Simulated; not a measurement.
# S2O8Mn2, RPBE: a self-consistent calculation at fixed positions

Program: an electronic-structure code (development build), plane waves with its own PAW datasets. The cell is a slab in vacuum. It was generated, and needn't be a real material.

## Input

Lengths are in Å, energies in eV and positions fractional. Keys for the starting density, mixing and convergence are left out.

```yaml
crystal:
  lattice:
    - [6.718867, 0.0, 0.0]
    - [0.03683, 4.999262, 0.0]
    - [0.0, 0.0, 14.158978]
  atoms:
    - { symbol: S, position: [0.749886, 0.288753, 0.0459] }
    - { symbol: S, position: [0.244655, 0.307207, 0.269961] }
    - { symbol: O, position: [0.939047, 0.159834, 0.083071] }
    - { symbol: O, position: [0.427758, 0.445701, 0.241904] }
    - { symbol: O, position: [0.042045, 0.45211, 0.240867] }
    - { symbol: O, position: [0.555932, 0.146142, 0.075079] }
    - { symbol: Mn, position: [0.990461, 0.80848, 0.158458] }
    - { symbol: Mn, position: [0.487443, 0.793436, 0.162472] }
    - { symbol: O, position: [0.751087, 0.595653, 0.091091] }
    - { symbol: O, position: [0.248411, 0.995428, 0.232574] }
    - { symbol: O, position: [0.252872, 0.690947, 0.070276] }
    - { symbol: O, position: [0.746899, 0.908271, 0.248491] }
kpoints:
  mp_grid: { grid: [3, 4, 1], shift: [0.0, 0.5, 0.0] }
magnetization:
  spin_polarized: false
scf:
  occupations: { method: fermi_dirac, width: 0.0922 }
  lower_state_search: "off"
hamiltonian:
  pseudopotentials: { kind: paw }
  xc: rpbe
basis:
  ecutwfc: 420
```

## Result

- Free energy: -14159.9675 eV per cell, -1179.9973 eV per atom (its zero depends on the PAW datasets)
- Energy extrapolated to zero smearing: -14159.7118 eV per cell
- Valence electrons: 90
- k-points at the start of the run: 6
- Spin: not polarised

Electrons near each atom are the smooth valence density's integral over a sphere (radii in Å: S 1.32, O 0.95, Mn 1.40). The spheres may overlap, only waves up to 11 Å⁻¹ are summed, and the values aren't ionic charges.

| Atom | Electrons |
|---|---|
| S 1 | 7.57 |
| S 2 | 7.66 |
| O 3 | 5.84 |
| O 4 | 5.89 |
| O 5 | 5.72 |
| O 6 | 5.77 |
| Mn 7 | 14.09 |
| Mn 8 | 14.07 |
| O 9 | 5.69 |
| O 10 | 5.71 |
| O 11 | 5.34 |
| O 12 | 5.34 |

Long-wave Fourier components of the smooth valence density, as its integral over the cell times exp(-iG·r), in electrons:

| h k l | d, Å | Re | Im |
|---|---|---|---|
| 0 0 1 | 14.159 | 42.5 | -67.1 |
| 0 0 2 | 7.080 | -22.8 | -47.7 |
| 1 0 0 | 6.719 | 0.38 | -0.13 |
| 1 0 1 | 6.070 | -4.63 | 6.63 |
| 1 0 -1 | 6.070 | 4.74 | 7.66 |
| 0 1 0 | 4.999 | 4.94 | 15.0 |
| 1 0 2 | 4.873 | 5.04 | 11.2 |
| 1 0 -2 | 4.873 | -5.87 | 12.3 |
| 0 0 3 | 4.720 | -22.6 | -2.37 |
| 0 1 1 | 4.714 | 17.9 | 4.27 |
| 0 1 -1 | 4.714 | -11.0 | 12.9 |
| 0 1 2 | 4.084 | 16.3 | -15.8 |
| 0 1 -2 | 4.084 | -20.3 | -3.09 |
| 1 1 0 | 4.025 | 1.67 | 2.01 |

This state isn't known to be the ground state.
